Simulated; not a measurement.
# Tl8Se8, PBE: a self-consistent calculation at fixed positions

Program: an electronic-structure code (development build), plane waves with its own PAW datasets. The cell is strained, with displaced atoms. It was generated, and needn't be a real material.

## Input

Lengths are in Å, energies in eV and positions fractional. Keys for the starting density, mixing and convergence are left out.

```yaml
crystal:
  lattice:
    - [0.028156, 7.826622, 6.815395]
    - [3.90872, -3.899268, 3.407738]
    - [3.924696, 3.921334, -3.400732]
  atoms:
    - { symbol: Tl, position: [0.118668, 0.05608, 0.887707] }
    - { symbol: Tl, position: [0.661962, 0.623189, 0.349884] }
    - { symbol: Tl, position: [0.355403, 0.395845, 0.630354] }
    - { symbol: Tl, position: [0.855937, 0.917232, 0.102053] }
    - { symbol: Tl, position: [0.370581, 0.870494, 0.15929] }
    - { symbol: Tl, position: [0.874171, 0.34122, 0.638324] }
    - { symbol: Tl, position: [0.140344, 0.64327, 0.372094] }
    - { symbol: Tl, position: [0.635, 0.113265, 0.914888] }
    - { symbol: Se, position: [0.334793, 0.848412, 0.533077] }
    - { symbol: Se, position: [0.820994, 0.338275, 0.077996] }
    - { symbol: Se, position: [0.098241, 0.134025, 0.352149] }
    - { symbol: Se, position: [0.579799, 0.681668, 0.930401] }
    - { symbol: Se, position: [0.130004, 0.641946, 0.955461] }
    - { symbol: Se, position: [0.670776, 0.152057, 0.492496] }
    - { symbol: Se, position: [0.410601, 0.302938, 0.107114] }
    - { symbol: Se, position: [0.916038, 0.748842, 0.608468] }
kpoints:
  mp_grid: { grid: [2, 3, 3], shift: [0.5, 0.5, 0.5] }
magnetization:
  spin_polarized: false
scf:
  occupations: { method: fermi_dirac }
  lower_state_search: "off"
hamiltonian:
  pseudopotentials: { kind: paw }
  xc: pbe
basis:
  ecutwfc: 420
```

## Result

- Free energy: -135306.3333 eV per cell, -8456.6458 eV per atom (its zero depends on the PAW datasets)
- Energy extrapolated to zero smearing: -135306.2787 eV per cell
- Valence electrons: 232
- k-points at the start of the run: 9
- Spin: not polarised

Electrons near each atom are the smooth valence density's integral over a sphere (radii in Å: Tl 1.40, Se 1.40). The spheres may overlap, only waves up to 11 Å⁻¹ are summed, and the values aren't ionic charges.

| Atom | Electrons |
|---|---|
| Tl 1 | 11.26 |
| Tl 2 | 11.26 |
| Tl 3 | 11.17 |
| Tl 4 | 11.28 |
| Tl 5 | 11.34 |
| Tl 6 | 11.32 |
| Tl 7 | 11.36 |
| Tl 8 | 11.37 |
| Se 9 | 15.13 |
| Se 10 | 15.10 |
| Se 11 | 14.85 |
| Se 12 | 14.89 |
| Se 13 | 14.91 |
| Se 14 | 15.01 |
| Se 15 | 14.86 |
| Se 16 | 14.95 |

Long-wave Fourier components of the smooth valence density, as its integral over the cell times exp(-iG·r), in electrons:

| h k l | d, Å | Re | Im |
|---|---|---|---|
| 1 0 0 | 10.279 | 3.81 | 2.56 |
| 0 0 1 | 6.236 | 6.42 | -9.35 |
| 0 1 0 | 6.221 | 5.13 | 4.86 |
| 1 0 1 | 5.551 | -14.7 | 9.00 |
| 1 -1 0 | 5.520 | -14.6 | -8.18 |
| 1 1 0 | 5.145 | 20.1 | 0.94 |
| 2 0 0 | 5.140 | -11.4 | -2.09 |
| 1 0 -1 | 5.136 | -3.20 | 1.91 |
| 0 1 -1 | 5.135 | 2.05 | 2.03 |
| 1 -1 1 | 4.870 | 7.77 | -0.18 |
| 1 1 -1 | 4.360 | 13.2 | 5.19 |
| 2 0 1 | 4.148 | 8.59 | -2.34 |
| 2 -1 0 | 4.126 | -8.15 | -13.7 |
| 0 1 1 | 3.917 | -10.3 | -8.06 |

This state isn't known to be the ground state.
